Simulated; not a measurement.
# PdLi2O2, r2SCAN: a self-consistent calculation at fixed positions

Program: an electronic-structure code (development build), plane waves with its own PAW datasets. The cell matches entry 1528454 of the Crystallography Open Database, at 1.045 times its volume per atom.

## Input

Lengths are in Å, energies in eV and positions fractional. Keys for the starting density, mixing and convergence are left out.

```yaml
crystal:
  lattice:
    - [-1.89789367, 1.50968814, 4.746764]
    - [1.89789367, -1.50968814, 4.746764]
    - [1.89789367, 1.50968814, -4.746764]
  atoms:
    - { symbol: Pd, position: [0.0, 0.0, 0.0] }
    - { symbol: Li, position: [0.265, 0.265, 0.0] }
    - { symbol: Li, position: [0.735, 0.735, 0.0] }
    - { symbol: O, position: [0.643, 0.143, 0.5] }
    - { symbol: O, position: [0.357, 0.857, 0.5] }
kpoints:
  mp_grid: { grid: [6, 5, 7], shift: [0.0, 0.0, 0.0] }
magnetization:
  spin_polarized: false
scf:
  occupations: { method: tetrahedron }
  lower_state_search: "off"
hamiltonian:
  pseudopotentials: { kind: paw }
  xc: r2scan
basis:
  ecutwfc: 500
```

## Result

- Free energy: -8535.1174 eV per cell, -1707.0235 eV per atom (its zero depends on the PAW datasets)
- Valence electrons: 36
- k-points at the start of the run: 106
- Spin: not polarised

Electrons near each atom are the smooth valence density's integral over a sphere (radii in Å: Pd 1.40, Li 1.40, O 0.95). The spheres may overlap, only waves up to 11 Å⁻¹ are summed, and the values aren't ionic charges.

| Atom | Electrons |
|---|---|
| Pd 1 | 17.60 |
| Li 2 | 3.72 |
| Li 3 | 3.72 |
| O 4 | 5.73 |
| O 5 | 5.73 |

Long-wave Fourier components of the smooth valence density, as its integral over the cell times exp(-iG·r), in electrons:

| h k l | d, Å | Re | Im |
|---|---|---|---|
| 1 1 -1 | 4.747 | 7.85 | 0.00 |
| 0 1 0 | 3.525 | 18.6 | 0.00 |
| 1 0 -1 | 3.525 | 18.6 | 0.00 |
| 0 1 -1 | 2.877 | 5.48 | 0.00 |
| 1 0 0 | 2.877 | 5.48 | 0.00 |
| 1 2 -1 | 2.431 | 3.47 | 0.00 |
| 2 1 -2 | 2.431 | 3.47 | 0.00 |
| 2 2 -2 | 2.373 | 5.85 | 0.00 |
| 0 0 1 | 2.363 | 5.15 | 0.00 |
| 1 -1 0 | 2.363 | 5.15 | 0.00 |
| 1 2 -2 | 2.184 | 15.6 | 0.00 |
| 2 1 -1 | 2.184 | 15.6 | 0.00 |
| 0 2 -1 | 2.115 | 6.54 | 0.00 |
| 1 1 0 | 2.115 | 6.54 | 0.00 |

This state isn't known to be the ground state.
